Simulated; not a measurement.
# Ta2F10Sr2, PBE: a self-consistent calculation at fixed positions

Program: an electronic-structure code (development build), plane waves with its own PAW datasets. The cell is a known structure type with other elements put in, then strained and with its atoms displaced. It was generated, and needn't be a real material.

## Input

Lengths are in Å, energies in eV and positions fractional. Keys for the starting density, mixing and convergence are left out.

```yaml
crystal:
  lattice:
    - [4.686565, 3.507454, 0.067327]
    - [4.633567, -3.433713, -0.044492]
    - [3.382261, -0.090231, -6.926995]
  atoms:
    - { symbol: Ta, position: [0.986277, 0.005462, 0.988075] }
    - { symbol: Ta, position: [0.010704, 0.98194, 0.512489] }
    - { symbol: F, position: [0.764295, 0.779933, 0.125429] }
    - { symbol: F, position: [0.202801, 0.235715, 0.390356] }
    - { symbol: F, position: [0.257051, 0.1894, 0.88391] }
    - { symbol: F, position: [0.799811, 0.736939, 0.628991] }
    - { symbol: Sr, position: [0.550869, 0.451896, 0.732975] }
    - { symbol: Sr, position: [0.466404, 0.52873, 0.252765] }
    - { symbol: F, position: [0.708907, 0.29021, 0.046631] }
    - { symbol: F, position: [0.706368, 0.28885, 0.466342] }
    - { symbol: F, position: [0.296735, 0.68903, 0.966408] }
    - { symbol: F, position: [0.311309, 0.709658, 0.535452] }
    - { symbol: F, position: [0.920938, 0.060007, 0.753921] }
    - { symbol: F, position: [0.078269, 0.933674, 0.235319] }
kpoints:
  mp_grid: { grid: [4, 4, 3], shift: [0.0, 0.0, 0.5] }
magnetization:
  spin_polarized: false
scf:
  occupations: { method: fermi_dirac }
  lower_state_search: "off"
hamiltonian:
  pseudopotentials: { kind: paw }
  xc: pbe
basis:
  ecutwfc: 420
```

## Result

- Free energy: -35048.5573 eV per cell, -2503.4684 eV per atom (its zero depends on the PAW datasets)
- Energy extrapolated to zero smearing: -35048.3558 eV per cell
- Valence electrons: 116
- k-points at the start of the run: 26
- Spin: not polarised

Electrons near each atom are the smooth valence density's integral over a sphere (radii in Å: Ta 1.40, F 0.96, Sr 1.40). The spheres may overlap, only waves up to 11 Å⁻¹ are summed, and the values aren't ionic charges.

| Atom | Electrons |
|---|---|
| Ta 1 | 12.10 |
| Ta 2 | 12.02 |
| F 3 | 6.81 |
| F 4 | 6.81 |
| F 5 | 6.78 |
| F 6 | 6.80 |
| Sr 7 | 8.17 |
| Sr 8 | 8.14 |
| F 9 | 6.77 |
| F 10 | 6.76 |
| F 11 | 6.72 |
| F 12 | 6.79 |
| F 13 | 6.90 |
| F 14 | 6.78 |

Long-wave Fourier components of the smooth valence density, as its integral over the cell times exp(-iG·r), in electrons:

| h k l | d, Å | Re | Im |
|---|---|---|---|
| 0 0 1 | 6.933 | -0.38 | 1.51 |
| 1 0 0 | 5.421 | 13.7 | 1.17 |
| 0 1 0 | 5.272 | 14.0 | 0.26 |
| 0 1 1 | 4.976 | 5.45 | 1.14 |
| 1 0 1 | 4.928 | -3.96 | 2.14 |
| 1 1 1 | 4.581 | -0.97 | 2.24 |
| 1 1 0 | 4.191 | 43.7 | -0.12 |
| 1 0 -1 | 3.821 | 2.38 | -0.24 |
| 0 1 -1 | 3.696 | 1.24 | -1.84 |
| 1 1 2 | 3.535 | 18.6 | -2.60 |
| 1 -1 0 | 3.469 | 34.5 | -3.21 |
| 0 0 2 | 3.466 | 14.9 | -2.87 |
| 0 1 2 | 3.402 | 31.2 | 1.24 |
| 1 0 2 | 3.335 | 31.0 | -2.90 |

This state isn't known to be the ground state.
